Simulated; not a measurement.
# Ni6N8, PBE: a self-consistent calculation at fixed positions

Program: an electronic-structure code (development build), plane waves with its own PAW datasets. The cell is a known structure type with other elements put in, then strained and with its atoms displaced. It was generated, and needn't be a real material.

## Input

Lengths are in Å, energies in eV and positions fractional. Keys for the starting density, mixing and convergence are left out.

```yaml
crystal:
  lattice:
    - [-0.005916, 3.606605, 3.604622]
    - [3.595624, -0.001708, 3.600414]
    - [3.589393, 3.596166, 0.004523]
  atoms:
    - { symbol: Ni, position: [0.656349, 0.61653, 0.622716] }
    - { symbol: Ni, position: [0.110235, 0.660132, 0.628995] }
    - { symbol: Ni, position: [0.606147, 0.625792, 0.130631] }
    - { symbol: Ni, position: [0.622736, 0.09211, 0.627603] }
    - { symbol: "N", position: [0.375075, 0.375079, 0.375971] }
    - { symbol: "N", position: [0.383769, 0.889608, 0.844215] }
    - { symbol: "N", position: [0.348748, 0.367543, 0.866599] }
    - { symbol: "N", position: [0.876881, 0.367981, 0.864574] }
    - { symbol: "N", position: [0.889126, 0.375638, 0.376211] }
    - { symbol: "N", position: [0.890233, 0.808494, 0.887646] }
    - { symbol: "N", position: [0.412201, 0.847083, 0.354382] }
    - { symbol: "N", position: [0.868855, 0.858167, 0.411018] }
    - { symbol: Ni, position: [0.01856, 0.98838, 0.005509] }
    - { symbol: Ni, position: [0.257759, 0.250286, 0.242319] }
kpoints:
  mp_grid: { grid: [4, 4, 4], shift: [0.0, 0.5, 0.0] }
magnetization:
  spin_polarized: false
scf:
  occupations: { method: fermi_dirac }
  lower_state_search: "off"
hamiltonian:
  pseudopotentials: { kind: paw }
  xc: pbe
basis:
  ecutwfc: 420
```

## Result

- Free energy: -38084.0101 eV per cell, -2720.2864 eV per atom (its zero depends on the PAW datasets)
- Energy extrapolated to zero smearing: -38083.9378 eV per cell
- Valence electrons: 148
- k-points at the start of the run: 32
- Spin: not polarised

Electrons near each atom are the smooth valence density's integral over a sphere (radii in Å: Ni 1.38, N 1.02). The spheres may overlap, only waves up to 11 Å⁻¹ are summed, and the values aren't ionic charges.

| Atom | Electrons |
|---|---|
| Ni 1 | 20.96 |
| Ni 2 | 21.51 |
| Ni 3 | 21.00 |
| Ni 4 | 20.95 |
| N 5 | 5.54 |
| N 6 | 5.86 |
| N 7 | 5.45 |
| N 8 | 5.51 |
| N 9 | 5.48 |
| N 10 | 5.79 |
| N 11 | 5.56 |
| N 12 | 5.86 |
| Ni 13 | 20.97 |
| Ni 14 | 21.59 |

Long-wave Fourier components of the smooth valence density, as its integral over the cell times exp(-iG·r), in electrons:

| h k l | d, Å | Re | Im |
|---|---|---|---|
| 1 0 0 | 4.164 | -5.05 | 6.01 |
| 0 1 0 | 4.158 | -4.01 | 12.6 |
| 1 1 1 | 4.155 | -4.24 | -11.4 |
| 0 0 1 | 4.148 | -6.62 | 6.70 |
| 1 0 1 | 3.602 | -3.85 | -1.92 |
| 1 1 0 | 3.600 | -5.29 | -0.39 |
| 0 1 1 | 3.595 | -4.79 | 0.10 |
| 2 1 1 | 2.550 | 24.4 | 7.85 |
| 1 -1 0 | 2.549 | 24.7 | -5.70 |
| 1 2 1 | 2.544 | 25.3 | -10.1 |
| 1 0 -1 | 2.544 | 24.5 | -9.22 |
| 0 1 -1 | 2.543 | 24.3 | -4.77 |
| 1 1 2 | 2.541 | 24.3 | 1.17 |
| 2 0 1 | 2.175 | 28.2 | 18.7 |

This state isn't known to be the ground state.
